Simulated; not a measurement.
# SbIn, a composed functional: a self-consistent calculation at fixed positions

Program: an electronic-structure code (development build), plane waves with its own PAW datasets. The cell is strained, with displaced atoms. It was generated, and needn't be a real material.

## Input

Lengths are in Å, energies in eV and positions fractional. Keys for the starting density, mixing and convergence are left out.

```yaml
crystal:
  lattice:
    - [0.040675, 3.254977, 3.273676]
    - [3.277862, 0.042054, 3.272297]
    - [3.287477, 3.263214, 0.032439]
  atoms:
    - { symbol: Sb, position: [0.262292, 0.276397, 0.192717] }
    - { symbol: In, position: [0.032012, 0.009023, 0.959448] }
kpoints:
  mp_grid: { grid: [5, 5, 5], shift: [0.5, 0.0, 0.5] }
magnetization:
  spin_polarized: false
scf:
  occupations: { method: fermi_dirac }
  lower_state_search: "off"
hamiltonian:
  pseudopotentials: { kind: paw }
  xc: { exchange: r2scan, correlation: pbesol }
basis:
  ecutwfc: 500
```

## Result

- Free energy: -12129.7468 eV per cell, -6064.8734 eV per atom (its zero depends on the PAW datasets)
- Energy extrapolated to zero smearing: -12129.7468 eV per cell
- Valence electrons: 28
- k-points at the start of the run: 63
- Spin: not polarised

Electrons near each atom are the smooth valence density's integral over a sphere (radii in Å: Sb 1.40, In 1.40). The spheres may overlap, only waves up to 11 Å⁻¹ are summed, and the values aren't ionic charges.

| Atom | Electrons |
|---|---|
| Sb 1 | 13.20 |
| In 2 | 11.46 |

Long-wave Fourier components of the smooth valence density, as its integral over the cell times exp(-iG·r), in electrons:

| h k l | d, Å | Re | Im |
|---|---|---|---|
| 1 1 1 | 3.800 | 7.77 | 10.5 |
| 0 0 1 | 3.750 | 12.3 | -7.56 |
| 1 0 0 | 3.737 | 7.91 | -12.2 |
| 0 1 0 | 3.735 | 7.15 | -10.8 |
| 0 1 1 | 3.262 | -1.40 | -0.24 |
| 1 1 0 | 3.256 | -1.41 | 0.23 |
| 1 0 1 | 3.238 | -1.05 | -2.20 |
| 1 1 2 | 2.316 | 11.7 | 4.60 |
| 1 2 1 | 2.316 | 12.6 | -0.68 |
| 2 1 1 | 2.308 | 12.5 | -0.91 |
| 1 0 -1 | 2.294 | 11.3 | -5.41 |
| 0 1 -1 | 2.284 | 11.3 | -5.14 |
| 1 -1 0 | 2.280 | 12.4 | -0.23 |
| 1 2 2 | 1.981 | 6.31 | -4.54 |

This state isn't known to be the ground state.
